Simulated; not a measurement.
# HfGa6, PBE: a self-consistent calculation at fixed positions

Program: an electronic-structure code (development build), plane waves with its own PAW datasets. The cell is a crystal's, with a point defect. It was generated, and needn't be a real material.

## Input

Lengths are in Å, energies in eV and positions fractional. Keys for the starting density, mixing and convergence are left out.

```yaml
crystal:
  lattice:
    - [-2.000488, 1.711319, 4.369022]
    - [3.920113, 0.056761, -0.059136]
    - [2.114009, 5.517372, -4.484993]
  atoms:
    - { symbol: Hf, position: [0.561706, 0.017316, 0.507845] }
    - { symbol: Ga, position: [0.266552, 0.513161, 0.276745] }
    - { symbol: Ga, position: [0.770245, 0.503063, 0.761742] }
    - { symbol: Ga, position: [0.136376, 0.26994, 0.659698] }
    - { symbol: Ga, position: [0.645031, 0.269632, 0.161097] }
    - { symbol: Ga, position: [0.374653, 0.719844, 0.883549] }
    - { symbol: Ga, position: [0.897013, 0.787306, 0.339862] }
kpoints:
  mp_grid: { grid: [4, 5, 3], shift: [0.0, 0.5, 0.0] }
magnetization:
  spin_polarized: false
scf:
  occupations: { method: fermi_dirac }
  lower_state_search: "off"
hamiltonian:
  pseudopotentials: { kind: paw }
  xc: pbe
basis:
  ecutwfc: 420
```

## Result

- Free energy: -38418.8914 eV per cell, -5488.4131 eV per atom (its zero depends on the PAW datasets)
- Energy extrapolated to zero smearing: -38418.8454 eV per cell
- Valence electrons: 104
- k-points at the start of the run: 31
- Spin: not polarised

Electrons near each atom are the smooth valence density's integral over a sphere (radii in Å: Hf 1.40, Ga 1.40). The spheres may overlap, only waves up to 11 Å⁻¹ are summed, and the values aren't ionic charges.

| Atom | Electrons |
|---|---|
| Hf 1 | 24.33 |
| Ga 2 | 12.10 |
| Ga 3 | 12.08 |
| Ga 4 | 12.20 |
| Ga 5 | 12.26 |
| Ga 6 | 12.07 |
| Ga 7 | 12.24 |

Long-wave Fourier components of the smooth valence density, as its integral over the cell times exp(-iG·r), in electrons:

| h k l | d, Å | Re | Im |
|---|---|---|---|
| 0 0 1 | 6.749 | -22.4 | -0.86 |
| 1 0 0 | 4.466 | -18.0 | 7.29 |
| 1 0 -1 | 4.365 | -0.65 | -6.42 |
| 1 -1 -1 | 3.615 | 6.67 | -5.13 |
| 0 1 0 | 3.535 | -2.55 | -1.38 |
| 0 1 1 | 3.392 | -18.0 | 1.66 |
| 0 0 2 | 3.374 | -11.4 | 3.66 |
| 1 -1 0 | 3.346 | -17.1 | 7.41 |
| 1 0 1 | 3.302 | 4.51 | -4.28 |
| 1 0 -2 | 3.183 | -25.0 | 1.78 |
| 1 -1 -2 | 3.048 | -16.2 | 5.34 |
| 0 1 -1 | 2.922 | -20.5 | 5.90 |
| 0 1 2 | 2.695 | 0.72 | -1.45 |
| 1 -1 1 | 2.617 | -1.19 | -5.49 |

This state isn't known to be the ground state.
